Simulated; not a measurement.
# ThSe, r2SCAN: a self-consistent calculation at fixed positions

Program: an electronic-structure code (development build), plane waves with its own PAW datasets. The cell is a known structure type with other elements put in, at an estimated volume, with no exact symmetry. It was generated, and needn't be a real material.

## Input

Lengths are in Å, energies in eV and positions fractional. Keys for the starting density, mixing and convergence are left out.

```yaml
crystal:
  lattice:
    - [0.0804492, 3.02022206, 2.97029747]
    - [3.18549929, -0.03223073, 3.0829774]
    - [3.18679578, 3.13419849, -0.03352723]
  atoms:
    - { symbol: Th, position: [0.992037, 0.015798, 0.012862] }
    - { symbol: Se, position: [0.51959, 0.495549, 0.490887] }
kpoints:
  mp_grid: { grid: [5, 5, 5], shift: [0.0, 0.0, 0.5] }
magnetization:
  spin_polarized: false
scf:
  occupations: { method: fermi_dirac, width: 0.0803 }
  lower_state_search: "off"
hamiltonian:
  pseudopotentials: { kind: paw }
  xc: r2scan
basis:
  ecutwfc: 500
```

## Result

- Free energy: -18725.8604 eV per cell, -9362.9302 eV per atom (its zero depends on the PAW datasets)
- Energy extrapolated to zero smearing: -18725.8403 eV per cell
- Valence electrons: 28
- k-points at the start of the run: 63
- Spin: not polarised

Electrons near each atom are the smooth valence density's integral over a sphere (radii in Å: Th 1.40, Se 1.40). The spheres may overlap, only waves up to 11 Å⁻¹ are summed, and the values aren't ionic charges.

| Atom | Electrons |
|---|---|
| Th 1 | 8.49 |
| Se 2 | 15.20 |

Long-wave Fourier components of the smooth valence density, as the integral over the cell of the density times exp(-iG·r), in electrons:

| h k l | d, Å | Re | Im |
|---|---|---|---|
| 0 0 1 | 3.628 | -6.92 | -1.14 |
| 0 1 0 | 3.628 | -6.93 | -0.88 |
| 1 1 1 | 3.574 | -6.98 | -0.22 |
| 1 0 0 | 3.453 | -6.93 | 1.72 |
| 0 1 1 | 3.144 | 15.2 | 0.20 |
| 1 0 1 | 3.090 | 15.0 | -0.85 |
| 1 1 0 | 3.040 | 14.7 | -1.23 |
| 1 1 2 | 2.234 | 10.4 | -0.18 |
| 0 1 -1 | 2.221 | 10.3 | -0.28 |
| 1 2 1 | 2.215 | 10.2 | -0.46 |
| 1 -1 0 | 2.175 | 9.89 | -1.05 |
| 1 0 -1 | 2.157 | 9.73 | -1.31 |
| 2 1 1 | 2.117 | 9.51 | -1.43 |
| 1 2 2 | 1.907 | -6.56 | -0.57 |

This state isn't known to be the ground state.
